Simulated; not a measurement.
# S2, PBE: a self-consistent calculation at fixed positions

Program: an electronic-structure code (development build), plane waves with its own PAW datasets. The system is an isolated atom, molecule or cluster in a periodic box.

## Input

Lengths are in Å, energies in eV and positions fractional. Keys for the starting density, mixing and convergence are left out.

```yaml
crystal:
  lattice:
    - [10.192074, 0.0, 0.0]
    - [0.0, 8.885248, 0.0]
    - [0.0, 0.0, 9.641035]
  atoms:
    - { symbol: S, position: [0.219273, 0.070354, 0.899832] }
    - { symbol: S, position: [0.120729, 0.110728, 0.748016] }
kpoints:
  mp_grid: { grid: [1, 1, 1], shift: [0.0, 0.0, 0.0] }
magnetization:
  spin_polarized: false
scf:
  occupations: { method: fermi_dirac }
  lower_state_search: "off"
hamiltonian:
  pseudopotentials: { kind: paw }
  xc: pbe
basis:
  ecutwfc: 420
```

## Result

- Free energy: -1802.4590 eV per cell, -901.2295 eV per atom (its zero depends on the PAW datasets)
- Energy extrapolated to zero smearing: -1802.3204 eV per cell
- Valence electrons: 12
- k-points at the start of the run: 1
- Spin: not polarised

Electrons near each atom are the smooth valence density's integral over a sphere (radii in Å: S 1.32). The spheres may overlap, only waves up to 11 Å⁻¹ are summed, and the values aren't ionic charges.

| Atom | Electrons |
|---|---|
| S 1 | 5.52 |
| S 2 | 5.52 |

Long-wave Fourier components of the smooth valence density, as its integral over the cell times exp(-iG·r), in electrons:

| h k l | d, Å | Re | Im |
|---|---|---|---|
| 1 0 0 | 10.192 | 5.10 | -9.28 |
| 0 0 1 | 9.641 | 4.39 | 8.76 |
| 0 1 0 | 8.885 | 9.05 | -5.79 |
| 1 0 1 | 7.004 | 7.23 | 0.28 |
| 1 0 -1 | 7.004 | -5.70 | -8.26 |
| 1 1 0 | 6.697 | -0.65 | -9.84 |
| 1 -1 0 | 6.697 | 8.00 | -4.36 |
| 0 1 1 | 6.534 | 8.03 | 4.79 |
| 0 1 -1 | 6.534 | -0.86 | -8.18 |
| 1 1 1 | 5.500 | 6.32 | -3.71 |
| 1 1 -1 | 5.500 | -8.13 | -3.42 |
| 1 -1 1 | 5.500 | 4.67 | 3.24 |
| 1 -1 -1 | 5.500 | -0.32 | -9.19 |
| 2 0 0 | 5.096 | -3.87 | -6.10 |

This state isn't known to be the ground state.
